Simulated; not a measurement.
# Ca2Cl8Lu, a composed functional: a self-consistent calculation at fixed positions

Program: an electronic-structure code (development build), plane waves with its own PAW datasets. The cell is a crystal's, with a point defect. It was generated, and needn't be a real material.

## Input

Lengths are in Å, energies in eV and positions fractional. Keys for the starting density, mixing and convergence are left out.

```yaml
crystal:
  lattice:
    - [-4.221782, 4.081696, 3.677761]
    - [4.306572, -4.23695, 3.950139]
    - [4.349608, 4.364776, -3.853928]
  atoms:
    - { symbol: Ca, position: [0.125302, 0.854602, 0.243168] }
    - { symbol: Ca, position: [0.853817, 0.111014, 0.744674] }
    - { symbol: Cl, position: [0.344448, 0.788408, 0.536107] }
    - { symbol: Cl, position: [0.835777, 0.783239, 0.451292] }
    - { symbol: Cl, position: [0.739814, 0.784849, 0.938796] }
    - { symbol: Cl, position: [0.797395, 0.380326, 0.060025] }
    - { symbol: Cl, position: [0.613504, 0.216006, 0.440284] }
    - { symbol: Cl, position: [0.239413, 0.675206, 0.970533] }
    - { symbol: Cl, position: [0.294537, 0.249796, 0.073718] }
    - { symbol: Cl, position: [0.210663, 0.275304, 0.587168] }
    - { symbol: Lu, position: [0.124771, 0.821185, 0.730193] }
kpoints:
  mp_grid: { grid: [3, 3, 3], shift: [0.5, 0.5, 0.5] }
magnetization:
  spin_polarized: false
scf:
  occupations: { method: fermi_dirac }
  lower_state_search: "off"
hamiltonian:
  pseudopotentials: { kind: paw }
  xc: { exchange: { rpbe: 0.59, rpw86: 0.41 }, correlation: pbe }
total_charge: -2
basis:
  ecutwfc: 420
```

## Result

- Free energy: -27134.5600 eV per cell, -2466.7782 eV per atom (its zero depends on the PAW datasets)
- Energy extrapolated to zero smearing: -27134.4799 eV per cell
- Valence electrons: 103
- k-points at the start of the run: 14
- Spin: not polarised

Electrons near each atom are the smooth valence density's integral over a sphere (radii in Å: Ca 1.40, Cl 1.28, Lu 1.40). The spheres may overlap, only waves up to 11 Å⁻¹ are summed, and the values aren't ionic charges.

| Atom | Electrons |
|---|---|
| Ca 1 | 8.64 |
| Ca 2 | 8.52 |
| Cl 3 | 6.42 |
| Cl 4 | 6.50 |
| Cl 5 | 6.28 |
| Cl 6 | 6.30 |
| Cl 7 | 6.29 |
| Cl 8 | 6.40 |
| Cl 9 | 6.27 |
| Cl 10 | 6.27 |
| Lu 11 | 23.30 |

Long-wave Fourier components of the smooth valence density, as its integral over the cell times exp(-iG·r), in electrons:

| h k l | d, Å | Re | Im |
|---|---|---|---|
| 0 0 1 | 6.135 | -2.48 | 21.0 |
| 1 -1 0 | 5.950 | -7.05 | -22.6 |
| 0 1 0 | 5.786 | 17.9 | 21.7 |
| 0 1 -1 | 5.777 | 4.41 | -12.3 |
| 1 0 -1 | 5.654 | -7.07 | -12.7 |
| 1 0 0 | 5.542 | 22.8 | -16.3 |
| 1 -1 -1 | 4.326 | 1.59 | 6.44 |
| 1 -1 1 | 4.219 | 0.22 | -1.52 |
| 1 1 -1 | 3.811 | 2.74 | -20.6 |
| 0 1 1 | 3.473 | -19.0 | 8.25 |
| 1 0 -2 | 3.468 | -8.48 | 16.5 |
| 0 1 -2 | 3.467 | -10.9 | -13.9 |
| 1 -2 0 | 3.457 | -18.1 | 1.32 |
| 1 -2 1 | 3.427 | 3.71 | -16.7 |

This state isn't known to be the ground state.
